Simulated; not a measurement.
# Tb2N2, PBEsol: a self-consistent calculation at fixed positions

Program: an electronic-structure code (development build), plane waves with its own PAW datasets. The cell is strained, with displaced atoms. It was generated, and needn't be a real material.

## Input

Lengths are in Å, energies in eV and positions fractional. Keys for the starting density, mixing and convergence are left out.

```yaml
crystal:
  lattice:
    - [-2.511847, -0.003198, 2.508455]
    - [2.514016, 0.002549, 2.510624]
    - [0.005747, 5.020525, -0.000648]
  atoms:
    - { symbol: Tb, position: [0.038451, 0.997467, 0.001039], spin: 6.0 }
    - { symbol: Tb, position: [0.519765, 0.507673, 0.475424], spin: 6.0 }
    - { symbol: "N", position: [0.969347, 0.010805, 0.495435] }
    - { symbol: "N", position: [0.485525, 0.507384, 0.990145] }
kpoints:
  mp_grid: { grid: [5, 5, 4], shift: [0.5, 0.5, 0.0] }
magnetization:
  spin_polarized: true
scf:
  occupations: { method: fermi_dirac }
hamiltonian:
  pseudopotentials: { kind: paw }
  xc: pbesol
basis:
  ecutwfc: 420
```

## Result

- Free energy: -20438.0370 eV per cell, -5109.5092 eV per atom (its zero depends on the PAW datasets)
- Energy extrapolated to zero smearing: -20437.8702 eV per cell
- Valence electrons: 48
- k-points at the start of the run: 51
- Spin: collinear
- Total spin moment of the cell: about 12.0 μB

Electrons near each atom are the smooth valence density's integral over a sphere (radii in Å: Tb 1.40, N 1.02). The spheres may overlap, only waves up to 11 Å⁻¹ are summed, and the values aren't ionic charges. The spin moments are the program's own, from other spheres that don't overlap.

| Atom | Electrons | Spin moment, μB |
|---|---|---|
| Tb 1 | 16.81 | 5.90 |
| Tb 2 | 16.82 | 5.91 |
| N 3 | 4.73 | 0.01 |
| N 4 | 4.75 | 0.01 |

Long-wave Fourier components of the smooth valence density, as its integral over the cell times exp(-iG·r), in electrons:

| h k l | d, Å | Re | Im |
|---|---|---|---|
| 0 0 1 | 5.021 | 0.18 | -2.32 |
| 0 1 0 | 3.553 | 0.00 | 0.75 |
| 1 0 0 | 3.550 | -0.33 | -1.10 |
| 0 1 1 | 2.902 | 15.6 | 1.38 |
| 1 0 -1 | 2.901 | 15.0 | -6.37 |
| 0 1 -1 | 2.898 | 15.5 | -1.31 |
| 1 0 1 | 2.896 | 15.4 | -3.68 |
| 1 -1 0 | 2.513 | 25.1 | -2.06 |
| 0 0 2 | 2.510 | 25.0 | 3.38 |
| 1 1 0 | 2.510 | 25.1 | -3.36 |
| 1 -1 -1 | 2.249 | 0.01 | -0.54 |
| 1 -1 1 | 2.245 | -0.21 | -3.19 |
| 1 1 -1 | 2.245 | 0.27 | 0.64 |
| 1 1 1 | 2.244 | -0.21 | -1.99 |

This state isn't known to be the ground state. An open f shell has many self-consistent states, and a run often ends in a higher one.
